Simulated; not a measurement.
# ReO6YBa2, PBE: a self-consistent calculation at fixed positions

Program: an electronic-structure code (development build), plane waves with its own PAW datasets. The cell is a known structure type with other elements put in, then strained and with its atoms displaced. It was generated, and needn't be a real material.

## Input

Lengths are in Å, energies in eV and positions fractional. Keys for the starting density, mixing and convergence are left out.

```yaml
crystal:
  lattice:
    - [-0.019801, 4.259627, 4.171942]
    - [4.153904, -0.04951, 4.201651]
    - [4.137431, 4.272864, -0.033037]
  atoms:
    - { symbol: Re, position: [0.992643, 0.016369, 0.006481] }
    - { symbol: O, position: [0.762349, 0.209235, 0.255372] }
    - { symbol: O, position: [0.239199, 0.762222, 0.251152] }
    - { symbol: O, position: [0.261566, 0.721844, 0.752068] }
    - { symbol: O, position: [0.771651, 0.239878, 0.750624] }
    - { symbol: O, position: [0.253076, 0.219587, 0.749327] }
    - { symbol: O, position: [0.78812, 0.745861, 0.21185] }
    - { symbol: "Y", position: [0.516783, 0.509105, 0.471062] }
    - { symbol: Ba, position: [0.273681, 0.224671, 0.235246] }
    - { symbol: Ba, position: [0.746309, 0.707365, 0.781962] }
kpoints:
  mp_grid: { grid: [4, 4, 4], shift: [0.0, 0.5, 0.5] }
magnetization:
  spin_polarized: false
scf:
  occupations: { method: fermi_dirac }
  lower_state_search: "off"
hamiltonian:
  pseudopotentials: { kind: paw }
  xc: pbe
basis:
  ecutwfc: 420
```

## Result

- Free energy: -30030.7497 eV per cell, -3003.0750 eV per atom (its zero depends on the PAW datasets)
- Energy extrapolated to zero smearing: -30030.6454 eV per cell
- Valence electrons: 82
- k-points at the start of the run: 32
- Spin: not polarised

Electrons near each atom are the smooth valence density's integral over a sphere (radii in Å: Re 1.40, O 0.95, Y 1.40, Ba 1.40). The spheres may overlap, only waves up to 11 Å⁻¹ are summed, and the values aren't ionic charges.

| Atom | Electrons |
|---|---|
| Re 1 | 14.08 |
| O 2 | 5.79 |
| O 3 | 5.68 |
| O 4 | 5.66 |
| O 5 | 5.65 |
| O 6 | 5.68 |
| O 7 | 5.71 |
| Y 8 | 9.41 |
| Ba 9 | 7.37 |
| Ba 10 | 7.38 |

Long-wave Fourier components of the smooth valence density, as its integral over the cell times exp(-iG·r), in electrons:

| h k l | d, Å | Re | Im |
|---|---|---|---|
| 0 1 0 | 4.904 | 4.86 | -0.55 |
| 0 0 1 | 4.878 | 6.63 | -1.73 |
| 1 0 0 | 4.859 | 4.78 | 1.12 |
| 1 1 1 | 4.829 | 4.77 | -1.04 |
| 1 0 1 | 4.290 | 17.4 | 1.24 |
| 1 1 0 | 4.203 | 17.5 | -2.15 |
| 0 1 1 | 4.155 | 17.2 | -2.11 |
| 0 1 -1 | 3.025 | 10.7 | 2.31 |
| 1 -1 0 | 2.998 | 11.0 | -0.19 |
| 2 1 1 | 2.981 | 11.2 | 0.71 |
| 1 1 2 | 2.972 | 10.5 | 1.83 |
| 1 0 -1 | 2.956 | 10.9 | 1.55 |
| 1 2 1 | 2.954 | 11.1 | -5.05 |
| 1 -1 1 | 2.591 | 2.60 | -0.21 |

This state isn't known to be the ground state.
